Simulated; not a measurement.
# Y2, a composed functional: a self-consistent calculation at fixed positions

Program: an electronic-structure code (development build), plane waves with its own PAW datasets. The cell is a known structure type with other elements put in, then strained and with its atoms displaced. It was generated, and needn't be a real material.

## Input

Lengths are in Å, energies in eV and positions fractional. Keys for the starting density, mixing and convergence are left out.

```yaml
crystal:
  lattice:
    - [3.55426, 0.044947, 0.028393]
    - [-1.738204, 3.105712, 0.015123]
    - [0.044902, 0.053541, 5.699137]
  atoms:
    - { symbol: "Y", position: [0.342701, 0.687292, 0.254233] }
    - { symbol: "Y", position: [0.67452, 0.33813, 0.752486] }
kpoints:
  mp_grid: { grid: [6, 6, 3], shift: [0.0, 0.0, 0.5] }
magnetization:
  spin_polarized: false
scf:
  occupations: { method: fermi_dirac }
  lower_state_search: "off"
hamiltonian:
  pseudopotentials: { kind: paw }
  xc: { exchange: rpbe, correlation: pbe }
basis:
  ecutwfc: 420
```

## Result

- Free energy: -7710.9408 eV per cell, -3855.4704 eV per atom (its zero depends on the PAW datasets)
- Energy extrapolated to zero smearing: -7710.8822 eV per cell
- Valence electrons: 22
- k-points at the start of the run: 56
- Spin: not polarised

Electrons near each atom are the smooth valence density's integral over a sphere (radii in Å: Y 1.40). The spheres may overlap, only waves up to 11 Å⁻¹ are summed, and the values aren't ionic charges.

| Atom | Electrons |
|---|---|
| Y 1 | 8.87 |
| Y 2 | 8.87 |

Long-wave Fourier components of the smooth valence density, as its integral over the cell times exp(-iG·r), in electrons:

| h k l | d, Å | Re | Im |
|---|---|---|---|
| 0 0 1 | 5.698 | -0.10 | 0.00 |
| 0 1 0 | 3.127 | -4.93 | 0.40 |
| 1 0 0 | 3.123 | -5.44 | 0.29 |
| 1 -1 0 | 3.057 | -5.70 | -0.15 |
| 0 0 2 | 2.849 | -9.71 | 0.41 |
| 1 0 1 | 2.765 | -8.08 | 0.61 |
| 0 1 1 | 2.763 | 8.34 | -0.85 |
| 0 1 -1 | 2.720 | -8.18 | 0.48 |
| 1 0 -1 | 2.712 | 7.97 | -0.26 |
| 1 -1 1 | 2.699 | 7.73 | 0.04 |
| 1 -1 -1 | 2.689 | -7.63 | -0.36 |
| 1 0 2 | 2.129 | 3.40 | -0.33 |
| 0 1 2 | 2.126 | 2.95 | -0.36 |
| 1 -1 2 | 2.089 | 3.40 | -0.06 |

This state isn't known to be the ground state.
